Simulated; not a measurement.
# Ba4OSb2, r2SCAN: a self-consistent calculation at fixed positions

Program: an electronic-structure code (development build), plane waves with its own PAW datasets. The cell matches entry 8104197 of the Crystallography Open Database, at 1.027 times its volume per atom.

## Input

Lengths are in Å, energies in eV and positions fractional. Keys for the starting density, mixing and convergence are left out.

```yaml
crystal:
  lattice:
    - [-2.58099461, 2.58099461, 9.05366093]
    - [2.58099461, -2.58099461, 9.05366093]
    - [2.58099461, 2.58099461, -9.05366093]
  atoms:
    - { symbol: Ba, position: [0.32751, 0.32751, 0.0] }
    - { symbol: Ba, position: [0.67249, 0.67249, 0.0] }
    - { symbol: O, position: [0.5, 0.5, 0.0] }
    - { symbol: Sb, position: [0.1368, 0.1368, 0.0] }
    - { symbol: Sb, position: [0.8632, 0.8632, 0.0] }
    - { symbol: Ba, position: [0.5, 0.0, 0.5] }
    - { symbol: Ba, position: [0.0, 0.5, 0.5] }
kpoints:
  mp_grid: { grid: [4, 4, 5], shift: [0.0, 0.0, 0.0] }
magnetization:
  spin_polarized: false
scf:
  occupations: { method: fermi_dirac }
  lower_state_search: "off"
hamiltonian:
  pseudopotentials: { kind: paw }
  xc: r2scan
basis:
  ecutwfc: 500
```

## Result

- Free energy: -37434.4690 eV per cell, -5347.7813 eV per atom (its zero depends on the PAW datasets)
- Energy extrapolated to zero smearing: -37434.4688 eV per cell
- Valence electrons: 76
- k-points at the start of the run: 27
- Spin: not polarised

Electrons near each atom are the smooth valence density's integral over a sphere (radii in Å: Ba 1.40, O 0.95, Sb 1.40). The spheres may overlap, only waves up to 11 Å⁻¹ are summed, and the values aren't ionic charges.

| Atom | Electrons |
|---|---|
| Ba 1 | 7.33 |
| Ba 2 | 7.33 |
| O 3 | 5.66 |
| Sb 4 | 13.22 |
| Sb 5 | 13.22 |
| Ba 6 | 7.44 |
| Ba 7 | 7.44 |

Long-wave Fourier components of the smooth valence density, as its integral over the cell times exp(-iG·r), in electrons:

| h k l | d, Å | Re | Im |
|---|---|---|---|
| 1 1 -1 | 9.054 | 9.37 | 0.00 |
| 0 1 0 | 4.964 | 4.53 | 0.00 |
| 0 1 -1 | 4.964 | 4.53 | 0.00 |
| 1 0 0 | 4.964 | 4.53 | 0.00 |
| 1 0 -1 | 4.964 | 4.53 | 0.00 |
| 2 2 -2 | 4.527 | -9.58 | 0.00 |
| 1 2 -1 | 3.923 | -13.8 | 0.00 |
| 1 2 -2 | 3.923 | -13.8 | 0.00 |
| 2 1 -1 | 3.923 | -13.8 | 0.00 |
| 2 1 -2 | 3.923 | -13.8 | 0.00 |
| 0 0 1 | 3.650 | 25.9 | 0.00 |
| 1 -1 0 | 3.650 | 25.9 | 0.00 |
| 0 2 -1 | 3.385 | -11.0 | 0.00 |
| 1 1 0 | 3.385 | -11.0 | 0.00 |

This state isn't known to be the ground state.
